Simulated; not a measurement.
# Sb2Cl10, PBE with spin-orbit coupling: a self-consistent calculation at fixed positions

Program: an electronic-structure code (development build), plane waves with its own PAW datasets. The cell is a known structure type with other elements put in, at an estimated volume. It was generated, and needn't be a real material.

## Input

Lengths are in Å, energies in eV and positions fractional. Keys for the starting density, mixing and convergence are left out.

```yaml
crystal:
  lattice:
    - [7.18316, 0.0, 0.0]
    - [0.0, 7.732793, 0.0]
    - [0.0, 0.0, 6.339183]
  atoms:
    - { symbol: Sb, position: [0.75, 0.25, 0.17415] }
    - { symbol: Sb, position: [0.25, 0.75, 0.82585] }
    - { symbol: Cl, position: [0.75, 0.95977, 0.17354] }
    - { symbol: Cl, position: [0.75, 0.54023, 0.17354] }
    - { symbol: Cl, position: [0.25, 0.04023, 0.82646] }
    - { symbol: Cl, position: [0.25, 0.45977, 0.82646] }
    - { symbol: Cl, position: [0.49257, 0.25, 0.3487] }
    - { symbol: Cl, position: [0.00743, 0.25, 0.3487] }
    - { symbol: Cl, position: [0.99257, 0.75, 0.6513] }
    - { symbol: Cl, position: [0.50743, 0.75, 0.6513] }
    - { symbol: Cl, position: [0.75, 0.25, 0.83623] }
    - { symbol: Cl, position: [0.25, 0.75, 0.16377] }
kpoints:
  mp_grid: { grid: [3, 3, 3], shift: [0.0, 0.0, 0.0] }
magnetization:
  noncollinear: true
  spin_orbit: true
scf:
  occupations: { method: fermi_dirac, width: 0.0623 }
hamiltonian:
  pseudopotentials: { kind: paw_fr }
  xc: pbe
basis:
  ecutwfc: 420
```

## Result

- Free energy: -23773.8093 eV per cell, -1981.1508 eV per atom (its zero depends on the PAW datasets)
- Energy extrapolated to zero smearing: -23773.8093 eV per cell
- Valence electrons: 100
- k-points at the start of the run: 8
- Spin: spinor wavefunctions, with every site's spin moment under 0.01 μB

Electrons near each atom are the smooth valence density's integral over a sphere (radii in Å: Sb 1.40, Cl 1.28). The spheres may overlap, only waves up to 11 Å⁻¹ are summed, and the values aren't ionic charges.

| Atom | Electrons |
|---|---|
| Sb 1 | 13.93 |
| Sb 2 | 13.93 |
| Cl 3 | 6.31 |
| Cl 4 | 6.31 |
| Cl 5 | 6.31 |
| Cl 6 | 6.31 |
| Cl 7 | 6.34 |
| Cl 8 | 6.34 |
| Cl 9 | 6.34 |
| Cl 10 | 6.34 |
| Cl 11 | 6.35 |
| Cl 12 | 6.35 |

Long-wave Fourier components of the smooth valence density, as the integral over the cell of the density times exp(-iG·r), in electrons:

| h k l | d, Å | Re | Im |
|---|---|---|---|
| 0 0 1 | 6.339 | 15.2 | 0.00 |
| 1 1 0 | 5.263 | 28.5 | 0.00 |
| 1 -1 0 | 5.263 | -28.5 | 0.00 |
| 0 1 1 | 4.902 | -24.2 | 0.00 |
| 0 1 -1 | 4.902 | 24.2 | 0.00 |
| 1 0 1 | 4.753 | 29.4 | 0.00 |
| 1 0 -1 | 4.753 | -29.4 | 0.00 |
| 1 1 1 | 4.049 | 12.9 | 0.00 |
| 1 1 -1 | 4.049 | 12.9 | 0.00 |
| 1 -1 1 | 4.049 | -12.9 | 0.00 |
| 1 -1 -1 | 4.049 | -12.9 | 0.00 |
| 0 2 0 | 3.866 | -31.3 | 0.00 |
| 2 0 0 | 3.592 | -28.3 | 0.00 |
| 0 2 1 | 3.301 | 2.78 | 0.00 |

This state isn't known to be the ground state.
